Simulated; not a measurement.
# SeCs2Cl6, BLYP: a self-consistent calculation at fixed positions

Program: an electronic-structure code (development build), plane waves with its own PAW datasets. The cell is a known structure type with other elements put in, then strained and with its atoms displaced. It was generated, and needn't be a real material. It carries a charge of +1 e.

## Input

Lengths are in Å, energies in eV and positions fractional. Keys for the starting density, mixing and convergence are left out.

```yaml
crystal:
  lattice:
    - [-0.050842, 4.980444, 5.178188]
    - [5.337985, -0.02742, 5.154766]
    - [5.323311, 4.942347, -0.012746]
  atoms:
    - { symbol: Se, position: [0.002786, 0.99019, 0.996333] }
    - { symbol: Cs, position: [0.266247, 0.238723, 0.245626] }
    - { symbol: Cs, position: [0.743399, 0.742876, 0.755842] }
    - { symbol: Cl, position: [0.749174, 0.263782, 0.233303] }
    - { symbol: Cl, position: [0.252216, 0.753333, 0.232157] }
    - { symbol: Cl, position: [0.249752, 0.747988, 0.75535] }
    - { symbol: Cl, position: [0.747193, 0.230214, 0.765669] }
    - { symbol: Cl, position: [0.24856, 0.234197, 0.762435] }
    - { symbol: Cl, position: [0.761921, 0.75348, 0.254634] }
kpoints:
  mp_grid: { grid: [3, 3, 3], shift: [0.5, 0.5, 0.5] }
magnetization:
  spin_polarized: false
scf:
  occupations: { method: fermi_dirac, width: 0.0126 }
  lower_state_search: "off"
hamiltonian:
  pseudopotentials: { kind: paw }
  xc: blyp
total_charge: 1
basis:
  ecutwfc: 420
```

## Result

- Free energy: -23378.7146 eV per cell, -2597.6350 eV per atom (its zero depends on the PAW datasets)
- Energy extrapolated to zero smearing: -23378.7075 eV per cell
- Valence electrons: 75
- k-points at the start of the run: 14
- Spin: not polarised

Electrons near each atom are the smooth valence density's integral over a sphere (radii in Å: Se 1.40, Cs 1.40, Cl 1.28). The spheres may overlap, only waves up to 11 Å⁻¹ are summed, and the values aren't ionic charges.

| Atom | Electrons |
|---|---|
| Se 1 | 14.54 |
| Cs 2 | 6.66 |
| Cs 3 | 6.66 |
| Cl 4 | 6.02 |
| Cl 5 | 6.07 |
| Cl 6 | 6.04 |
| Cl 7 | 6.07 |
| Cl 8 | 6.05 |
| Cl 9 | 6.06 |

Long-wave Fourier components of the smooth valence density, as the integral over the cell of the density times exp(-iG·r), in electrons:

| h k l | d, Å | Re | Im |
|---|---|---|---|
| 1 0 0 | 6.002 | 13.4 | -0.22 |
| 0 1 0 | 5.967 | 15.1 | 0.94 |
| 0 0 1 | 5.943 | 16.7 | 0.33 |
| 1 1 1 | 5.925 | 15.6 | 0.88 |
| 0 1 1 | 5.356 | 12.4 | 1.01 |
| 1 1 0 | 5.173 | 12.5 | 0.42 |
| 1 0 1 | 4.975 | 12.5 | -0.13 |
| 1 0 -1 | 3.733 | 11.4 | -0.65 |
| 1 2 1 | 3.708 | 11.3 | 3.59 |
| 1 -1 0 | 3.668 | 11.2 | -2.22 |
| 1 1 2 | 3.622 | 11.3 | -0.56 |
| 2 1 1 | 3.589 | 11.2 | 0.72 |
| 0 1 -1 | 3.582 | 11.3 | -0.83 |
| 1 -1 -1 | 3.215 | 11.3 | -1.14 |

This state isn't known to be the ground state.
